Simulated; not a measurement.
# Br2N2Ca4, r2SCAN: a self-consistent calculation at fixed positions

Program: an electronic-structure code (development build), plane waves with its own PAW datasets. The cell is a known structure type with other elements put in, at an estimated volume. It was generated, and needn't be a real material.

## Input

Lengths are in Å, energies in eV and positions fractional. Keys for the starting density, mixing and convergence are left out.

```yaml
crystal:
  lattice:
    - [1.84061, 3.188026, 0.0]
    - [-1.84061, 3.188026, 0.0]
    - [0.0, 0.0, 21.061082]
  atoms:
    - { symbol: Br, position: [0.3333, 0.3334, 0.75] }
    - { symbol: Br, position: [0.6666, 0.6667, 0.25] }
    - { symbol: "N", position: [0.0, 0.0, 0.0] }
    - { symbol: "N", position: [0.0, 0.0, 0.5] }
    - { symbol: Ca, position: [0.3333, 0.3334, 0.0826] }
    - { symbol: Ca, position: [0.6666, 0.6667, 0.5826] }
    - { symbol: Ca, position: [0.3333, 0.3334, 0.4174] }
    - { symbol: Ca, position: [0.6667, 0.6667, 0.9174] }
kpoints:
  mp_grid: { grid: [6, 6, 1], shift: [0.0, 0.0, 0.5] }
magnetization:
  spin_polarized: false
scf:
  occupations: { method: fermi_dirac, width: 0.0203 }
  lower_state_search: "off"
hamiltonian:
  pseudopotentials: { kind: paw }
  xc: r2scan
basis:
  ecutwfc: 500
```

## Result

- Free energy: -13645.1424 eV per cell, -1705.6428 eV per atom (its zero depends on the PAW datasets)
- Energy extrapolated to zero smearing: -13645.1398 eV per cell
- Valence electrons: 64
- k-points at the start of the run: 20
- Spin: not polarised

Electrons near each atom are the smooth valence density's integral over a sphere (radii in Å: Br 1.40, N 1.02, Ca 1.40). The spheres may overlap, only waves up to 11 Å⁻¹ are summed, and the values aren't ionic charges.

| Atom | Electrons |
|---|---|
| Br 1 | 5.96 |
| Br 2 | 5.96 |
| N 3 | 4.50 |
| N 4 | 4.50 |
| Ca 5 | 8.31 |
| Ca 6 | 8.31 |
| Ca 7 | 8.31 |
| Ca 8 | 8.31 |

Long-wave Fourier components of the smooth valence density, as the integral over the cell of the density times exp(-iG·r), in electrons:

| h k l | d, Å | Re | Im |
|---|---|---|---|
| 0 0 2 | 10.530 | 15.6 | 0.00 |
| 0 0 4 | 5.265 | 6.28 | 0.00 |
| 0 0 6 | 3.510 | -24.5 | 0.00 |
| 0 1 0 | 3.188 | -7.51 | 0.00 |
| 1 0 0 | 3.188 | -7.51 | 0.00 |
| 1 1 0 | 3.188 | -7.50 | 0.00 |
| 0 1 1 | 3.152 | -4.62 | 0.00 |
| 0 1 -1 | 3.152 | 4.62 | 0.00 |
| 1 0 1 | 3.152 | -4.62 | 0.00 |
| 1 0 -1 | 3.152 | 4.62 | 0.00 |
| 1 1 1 | 3.152 | 4.62 | 0.00 |
| 1 1 -1 | 3.152 | -4.62 | 0.00 |
| 0 1 2 | 3.051 | 4.23 | 0.00 |
| 0 1 -2 | 3.051 | 4.23 | 0.00 |

This state isn't known to be the ground state.
